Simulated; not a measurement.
# NiZn, LDA +U with spin-orbit coupling: a self-consistent calculation at fixed positions

Program: an electronic-structure code (development build), plane waves with its own PAW datasets. The cell is strained, with displaced atoms. It was generated, and needn't be a real material.

## Input

Lengths are in Å, energies in eV and positions fractional. Keys for the starting density, mixing and convergence are left out.

```yaml
crystal:
  lattice:
    - [2.936811, -0.029658, -0.032612]
    - [-0.029658, 2.983601, 0.017077]
    - [-0.032612, 0.017077, 3.051484]
  atoms:
    - { symbol: Ni, position: [0.000409, 0.983645, 0.902204], spin: 2, spin_axis: [-0.01069, 0.0056, 0.99993] }
    - { symbol: Zn, position: [0.490118, 0.618095, 0.483609] }
kpoints:
  mp_grid: { grid: [6, 6, 6], shift: [0.5, 0.0, 0.0] }
magnetization:
  noncollinear: true
  spin_orbit: true
scf:
  occupations: { method: fermi_dirac, width: 0.026 }
hamiltonian:
  pseudopotentials: { kind: paw_fr }
  xc: lda
  hubbard:
    projectors: all-electron-ortho-atomic
    sites: [{ species: Ni, l: d, u_eff: 3.21 }]
basis:
  ecutwfc: 420
```

## Result

- Free energy: -9018.5178 eV per cell, -4509.2589 eV per atom (its zero depends on the PAW datasets)
- Energy extrapolated to zero smearing: -9018.5171 eV per cell
- Valence electrons: 30
- k-points at the start of the run: 216
- Spin: spinor wavefunctions, with every site's spin moment under 0.01 μB

Electrons near each atom are the smooth valence density's integral over a sphere (radii in Å: Ni 1.38, Zn 1.40). The spheres may overlap, only waves up to 11 Å⁻¹ are summed, and the values aren't ionic charges.

| Atom | Electrons |
|---|---|
| Ni 1 | 17.76 |
| Zn 2 | 11.57 |

Eigenvalues of the Hubbard occupation matrices (spin and orbital together):

- Ni 1 3d: 0.89 0.89 0.92 0.92 0.93 0.93 0.93 0.93 0.94 0.94

Long-wave Fourier components of the smooth valence density, as its integral over the cell times exp(-iG·r), in electrons:

| h k l | d, Å | Re | Im |
|---|---|---|---|
| 0 0 1 | 3.051 | 2.80 | 7.11 |
| 0 1 0 | 2.983 | 7.39 | 7.13 |
| 1 0 0 | 2.936 | 5.24 | -0.55 |
| 0 1 1 | 2.145 | 13.7 | 3.29 |
| 1 0 -1 | 2.139 | 15.7 | -6.69 |
| 0 1 -1 | 2.121 | 14.0 | -10.4 |
| 1 -1 0 | 2.114 | 15.5 | 3.62 |
| 1 0 1 | 2.093 | 15.4 | 7.35 |
| 1 1 0 | 2.072 | 15.8 | -3.02 |
| 1 -1 -1 | 1.757 | 2.71 | -9.85 |
| 1 1 -1 | 1.720 | 4.05 | -0.59 |
| 1 -1 1 | 1.719 | 4.58 | 0.09 |
| 1 1 1 | 1.708 | 2.25 | 8.98 |
| 0 0 2 | 1.525 | 7.50 | 8.56 |

This state isn't known to be the ground state.
